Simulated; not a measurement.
# Re2Ga2Si2, r2SCAN: a self-consistent calculation at fixed positions

Program: an electronic-structure code (development build), plane waves with its own PAW datasets. The cell is disordered. It was generated, and needn't be a real material.

## Input

Lengths are in Å, energies in eV and positions fractional. Keys for the starting density, mixing and convergence are left out.

```yaml
crystal:
  lattice:
    - [4.367233, -1.029508, 0.071019]
    - [0.248645, 4.345997, 0.029213]
    - [0.428507, -0.40773, 4.513494]
  atoms:
    - { symbol: Re, position: [0.34371, 0.194224, 0.387258] }
    - { symbol: Re, position: [0.441192, 0.67364, 0.04202] }
    - { symbol: Ga, position: [0.967033, 0.635662, 0.802568] }
    - { symbol: Ga, position: [0.895356, 0.734492, 0.325204] }
    - { symbol: Si, position: [0.869143, 0.217505, 0.169338] }
    - { symbol: Si, position: [0.268646, 0.119731, 0.88119] }
kpoints:
  mp_grid: { grid: [4, 4, 4], shift: [0.5, 0.0, 0.5] }
magnetization:
  spin_polarized: true
scf:
  occupations: { method: fermi_dirac }
hamiltonian:
  pseudopotentials: { kind: paw }
  xc: r2scan
basis:
  ecutwfc: 500
```

## Result

- Free energy: -30615.2087 eV per cell, -5102.5348 eV per atom (its zero depends on the PAW datasets)
- Energy extrapolated to zero smearing: -30615.1519 eV per cell
- Valence electrons: 64
- k-points at the start of the run: 32
- Spin: collinear, with every site's spin moment under 0.01 μB

Electrons near each atom are the smooth valence density's integral over a sphere (radii in Å: Re 1.40, Ga 1.40, Si 1.40). The spheres may overlap, only waves up to 11 Å⁻¹ are summed, and the values aren't ionic charges.

| Atom | Electrons |
|---|---|
| Re 1 | 14.09 |
| Re 2 | 14.05 |
| Ga 3 | 12.72 |
| Ga 4 | 12.83 |
| Si 5 | 4.16 |
| Si 6 | 4.53 |

Long-wave Fourier components of the smooth valence density, as its integral over the cell times exp(-iG·r), in electrons:

| h k l | d, Å | Re | Im |
|---|---|---|---|
| 0 0 1 | 4.508 | 3.73 | -10.2 |
| 1 0 0 | 4.389 | 3.60 | -5.19 |
| 0 1 0 | 4.280 | -7.25 | 14.5 |
| 1 -1 0 | 3.354 | 6.95 | -14.8 |
| 1 0 1 | 3.346 | -5.06 | 6.72 |
| 0 1 -1 | 3.195 | -4.83 | 16.2 |
| 0 1 1 | 3.020 | -8.76 | 4.70 |
| 1 0 -1 | 2.976 | -3.36 | -6.34 |
| 1 -1 1 | 2.881 | -6.29 | 2.43 |
| 1 1 0 | 2.839 | -14.7 | 7.26 |
| 1 -1 -1 | 2.534 | -4.96 | 21.2 |
| 1 1 1 | 2.444 | 10.1 | -5.58 |
| 1 1 -1 | 2.362 | 8.65 | -7.30 |
| 0 0 2 | 2.254 | -4.97 | 13.4 |

This state isn't known to be the ground state.
